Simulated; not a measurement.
# TiMg, HSE06: a self-consistent calculation at fixed positions

Program: an electronic-structure code (development build), plane waves with its own PAW datasets. The cell is a crystal's, with a point defect. It was generated, and needn't be a real material.

## Input

Lengths are in Å, energies in eV and positions fractional. Keys for the starting density, mixing and convergence are left out.

```yaml
crystal:
  lattice:
    - [3.164884, 0.020858, 0.019142]
    - [0.020858, 3.186686, -0.018903]
    - [0.019142, -0.018903, 3.126427]
  atoms:
    - { symbol: Ti, position: [0.456127, 0.530737, 0.47503], spin: 1.0 }
    - { symbol: Mg, position: [0.935153, 0.012079, 0.907567], spin: 0.0 }
kpoints:
  mp_grid: { grid: [3, 3, 4], shift: [0, 0, 0] }
magnetization:
  spin_polarized: true
scf:
  occupations: { method: fermi_dirac }
hamiltonian:
  pseudopotentials: { kind: paw }
  xc: hse06
basis:
  ecutwfc: 420
```

## Result

The hybrid ran on the mesh above. Its free energy and density were then corrected to a 6×6×6 mesh, by adding the change that a PBE run showed between the two meshes.

- Free energy: -4422.0104 eV per cell, -2211.0052 eV per atom (its zero depends on the PAW datasets)
- Valence electrons: 22
- k-points at the start of the run: 19
- Spin: collinear, with every site's spin moment under 0.01 μB

Electrons near each atom are the smooth valence density's integral over a sphere (radii in Å: Ti 1.40, Mg 1.40). The spheres may overlap, only waves up to 11 Å⁻¹ are summed, and the values aren't ionic charges.

| Atom | Electrons |
|---|---|
| Ti 1 | 10.89 |
| Mg 2 | 9.53 |

Long-wave Fourier components of the smooth valence density, as its integral over the cell times exp(-iG·r), in electrons:

| h k l | d, Å | Re | Im |
|---|---|---|---|
| 0 1 0 | 3.186 | -0.11 | 0.91 |
| 1 0 0 | 3.164 | -0.54 | 0.86 |
| 0 0 1 | 3.126 | -1.30 | 2.87 |
| 1 1 0 | 2.260 | 11.3 | 2.46 |
| 0 1 -1 | 2.245 | 9.97 | -5.61 |
| 1 0 1 | 2.238 | 8.29 | 7.39 |
| 1 -1 0 | 2.231 | 10.2 | 5.28 |
| 0 1 1 | 2.218 | 10.7 | 2.75 |
| 1 0 -1 | 2.210 | 11.3 | -0.41 |
| 1 1 1 | 1.832 | -0.81 | 3.23 |
| 1 1 -1 | 1.831 | 1.00 | -1.00 |
| 1 -1 1 | 1.831 | -0.80 | 2.21 |
| 1 -1 -1 | 1.801 | 1.36 | -1.77 |
| 0 2 0 | 1.593 | 8.11 | -2.08 |

This state isn't known to be the ground state.
